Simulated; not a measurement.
# Sr2MoMgO6, r2SCAN0: a self-consistent calculation at fixed positions

Program: an electronic-structure code (development build), plane waves with its own PAW datasets. The cell is strained, with displaced atoms. It was generated, and needn't be a real material.

## Input

Lengths are in Å, energies in eV and positions fractional. Keys for the starting density, mixing and convergence are left out.

```yaml
crystal:
  lattice:
    - [0.015964, 5.447996, -0.022611]
    - [5.51815, 0.015598, -0.063262]
    - [2.810155, 2.747247, -3.865116]
  atoms:
    - { symbol: Sr, position: [0.244307, 0.753244, 0.503292] }
    - { symbol: Sr, position: [0.755579, 0.250277, 0.493129] }
    - { symbol: Mo, position: [0.999056, 0.994929, 0.006873] }
    - { symbol: Mg, position: [0.502588, 0.500952, 0.005714] }
    - { symbol: O, position: [0.251882, 0.236965, 0.507341] }
    - { symbol: O, position: [0.745622, 0.766698, 0.493965] }
    - { symbol: O, position: [0.206961, 0.266154, 0.011406] }
    - { symbol: O, position: [0.799919, 0.728486, 0.98803] }
    - { symbol: O, position: [0.268683, 0.780567, 0.990202] }
    - { symbol: O, position: [0.72146, 0.213055, 0.015789] }
kpoints:
  mp_grid: { grid: [2, 2, 3], shift: [0, 0, 0] }
magnetization:
  spin_polarized: false
scf:
  occupations: { method: fermi_dirac }
hamiltonian:
  pseudopotentials: { kind: paw }
  xc: r2scan0
basis:
  ecutwfc: 500
```

## Result

The hybrid ran on the mesh above. Its free energy and density were then corrected to a 4×4×5 mesh, by adding the change that an r2SCAN run showed between the two meshes.

- Free energy: -17423.8414 eV per cell, -1742.3841 eV per atom (its zero depends on the PAW datasets)
- Valence electrons: 80
- k-points at the start of the run: 8
- Spin: not polarised

Electrons near each atom are the smooth valence density's integral over a sphere (radii in Å: Sr 1.40, Mo 1.40, Mg 1.40, O 0.95). The spheres may overlap, only waves up to 11 Å⁻¹ are summed, and the values aren't ionic charges.

| Atom | Electrons |
|---|---|
| Sr 1 | 8.08 |
| Sr 2 | 8.07 |
| Mo 3 | 13.94 |
| Mg 4 | 10.38 |
| O 5 | 5.84 |
| O 6 | 5.85 |
| O 7 | 5.83 |
| O 8 | 5.85 |
| O 9 | 5.85 |
| O 10 | 5.83 |

Long-wave Fourier components of the smooth valence density, as the integral over the cell of the density times exp(-iG·r), in electrons:

| h k l | d, Å | Re | Im |
|---|---|---|---|
| 0 1 1 | 4.522 | 0.06 | 0.21 |
| 1 0 1 | 4.453 | 4.00 | 0.05 |
| 0 1 0 | 4.426 | 3.87 | 0.34 |
| 1 0 0 | 4.419 | 3.51 | 0.07 |
| 1 1 1 | 3.887 | 15.0 | -0.24 |
| 1 -1 0 | 3.866 | 14.5 | -0.74 |
| 0 0 1 | 3.821 | 15.3 | -0.95 |
| 0 2 1 | 2.759 | 14.2 | -0.99 |
| 1 1 2 | 2.755 | 13.1 | -0.66 |
| 1 -1 -1 | 2.732 | 12.2 | -0.47 |
| 2 0 1 | 2.724 | 14.4 | -0.54 |
| 1 -1 1 | 2.704 | 12.7 | -0.96 |
| 1 1 0 | 2.696 | 12.6 | 0.49 |
| 1 2 2 | 2.364 | 2.59 | 0.66 |

This state isn't known to be the ground state.
